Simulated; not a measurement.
# Ag2S2Fe2O2, r2SCAN: a self-consistent calculation at fixed positions

Program: an electronic-structure code (development build), plane waves with its own PAW datasets. The cell is a known structure type with other elements put in, then strained and with its atoms displaced. It was generated, and needn't be a real material.

## Input

Lengths are in Å, energies in eV and positions fractional. Keys for the starting density, mixing and convergence are left out.

```yaml
crystal:
  lattice:
    - [3.729666, -0.0283, -0.026131]
    - [-0.0283, 3.885317, 0.015616]
    - [-0.059106, 0.035324, 8.739661]
  atoms:
    - { symbol: Ag, position: [0.749916, 0.247861, 0.499884] }
    - { symbol: Ag, position: [0.258143, 0.755905, 0.494368] }
    - { symbol: S, position: [0.249776, 0.244289, 0.343071] }
    - { symbol: S, position: [0.742684, 0.753879, 0.656909] }
    - { symbol: Fe, position: [0.249665, 0.751157, 0.001474] }
    - { symbol: Fe, position: [0.743204, 0.249413, 0.997624] }
    - { symbol: O, position: [0.259743, 0.243777, 0.930065] }
    - { symbol: O, position: [0.759103, 0.745906, 0.074348] }
kpoints:
  mp_grid: { grid: [5, 5, 2], shift: [0.5, 0.5, 0.5] }
magnetization:
  spin_polarized: false
scf:
  occupations: { method: fermi_dirac }
  lower_state_search: "off"
hamiltonian:
  pseudopotentials: { kind: paw }
  xc: r2scan
basis:
  ecutwfc: 500
```

## Result

- Free energy: -27120.9143 eV per cell, -3390.1143 eV per atom (its zero depends on the PAW datasets)
- Energy extrapolated to zero smearing: -27120.7189 eV per cell
- Valence electrons: 94
- k-points at the start of the run: 25
- Spin: not polarised

Electrons near each atom are the smooth valence density's integral over a sphere (radii in Å: Ag 1.40, S 1.32, Fe 1.40, O 0.95). The spheres may overlap, only waves up to 11 Å⁻¹ are summed, and the values aren't ionic charges.

| Atom | Electrons |
|---|---|
| Ag 1 | 18.61 |
| Ag 2 | 18.62 |
| S 3 | 5.59 |
| S 4 | 5.54 |
| Fe 5 | 15.84 |
| Fe 6 | 15.87 |
| O 7 | 5.66 |
| O 8 | 5.64 |

Long-wave Fourier components of the smooth valence density, as its integral over the cell times exp(-iG·r), in electrons:

| h k l | d, Å | Re | Im |
|---|---|---|---|
| 0 0 1 | 8.739 | -1.09 | -0.71 |
| 0 0 2 | 4.369 | 60.4 | 1.08 |
| 0 1 0 | 3.885 | 1.18 | 0.00 |
| 1 0 0 | 3.729 | -1.44 | 0.00 |
| 0 1 1 | 3.560 | -1.12 | 0.04 |
| 0 1 -1 | 3.539 | -0.16 | -0.13 |
| 1 0 -1 | 3.447 | 2.16 | 0.25 |
| 1 0 1 | 3.413 | -1.56 | -0.45 |
| 0 1 2 | 2.915 | 11.9 | 0.05 |
| 0 0 3 | 2.913 | 4.24 | -1.23 |
| 0 1 -2 | 2.892 | -10.3 | -0.49 |
| 1 0 -2 | 2.856 | -12.5 | 0.20 |
| 1 0 2 | 2.817 | 10.2 | -0.49 |
| 1 -1 0 | 2.710 | -32.2 | -0.92 |

This state isn't known to be the ground state.
